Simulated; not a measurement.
# H2Nb2Zr2, PBE0: a self-consistent calculation at fixed positions

Program: an electronic-structure code (development build), plane waves with its own PAW datasets. The cell is a known structure type with other elements put in, at an estimated volume. It was generated, and needn't be a real material.

## Input

Lengths are in Å, energies in eV and positions fractional. Keys for the starting density, mixing and convergence are left out.

```yaml
crystal:
  lattice:
    - [3.182784, 0.0, 0.0]
    - [0.0, 3.182784, 0.0]
    - [0.0, 0.0, 7.745788]
  atoms:
    - { symbol: H, position: [0.0, 0.5, 0.35] }
    - { symbol: H, position: [0.5, 0.0, 0.65] }
    - { symbol: Nb, position: [0.0, 0.5, 0.669] }
    - { symbol: Nb, position: [0.5, 0.0, 0.331] }
    - { symbol: Zr, position: [0.0, 0.5, 0.088] }
    - { symbol: Zr, position: [0.5, 0.0, 0.912] }
kpoints:
  mp_grid: { grid: [4, 4, 1], shift: [0, 0, 0] }
magnetization:
  spin_polarized: false
scf:
  occupations: { method: cold, width: 0.1252 }
hamiltonian:
  pseudopotentials: { kind: paw }
  xc: pbe0
basis:
  ecutwfc: 420
```

## Result

The hybrid ran on the mesh above. Its free energy and density were then corrected to a 6×6×3 mesh, by adding the change that a PBE run showed between the two meshes.

- Free energy: -17508.9196 eV per cell, -2918.1533 eV per atom (its zero depends on the PAW datasets)
- Valence electrons: 52
- k-points at the start of the run: 6
- Spin: not polarised

Electrons near each atom are the smooth valence density's integral over a sphere (radii in Å: H 0.66, Nb 1.40, Zr 1.40). The spheres may overlap, only waves up to 11 Å⁻¹ are summed, and the values aren't ionic charges.

| Atom | Electrons |
|---|---|
| H 1 | 0.65 |
| H 2 | 0.65 |
| Nb 3 | 11.24 |
| Nb 4 | 11.24 |
| Zr 5 | 10.78 |
| Zr 6 | 10.78 |

Long-wave Fourier components of the smooth valence density, as its integral over the cell times exp(-iG·r), in electrons:

| h k l | d, Å | Re | Im |
|---|---|---|---|
| 0 0 1 | 7.746 | 5.75 | 0.00 |
| 0 0 2 | 3.873 | -2.68 | 0.00 |
| 0 1 1 | 2.944 | 0.00 | -4.39 |
| 0 1 -1 | 2.944 | 0.00 | 4.39 |
| 1 0 1 | 2.944 | 0.00 | 4.39 |
| 1 0 -1 | 2.944 | 0.00 | -4.39 |
| 0 0 3 | 2.582 | 11.1 | 0.00 |
| 0 1 2 | 2.459 | 0.00 | 15.9 |
| 0 1 -2 | 2.459 | 0.00 | -15.9 |
| 1 0 2 | 2.459 | 0.00 | -15.9 |
| 1 0 -2 | 2.459 | 0.00 | 15.9 |
| 1 1 0 | 2.251 | -17.8 | 0.00 |
| 1 -1 0 | 2.251 | -17.8 | 0.00 |
| 1 1 1 | 2.161 | -1.65 | 0.00 |

This state isn't known to be the ground state.
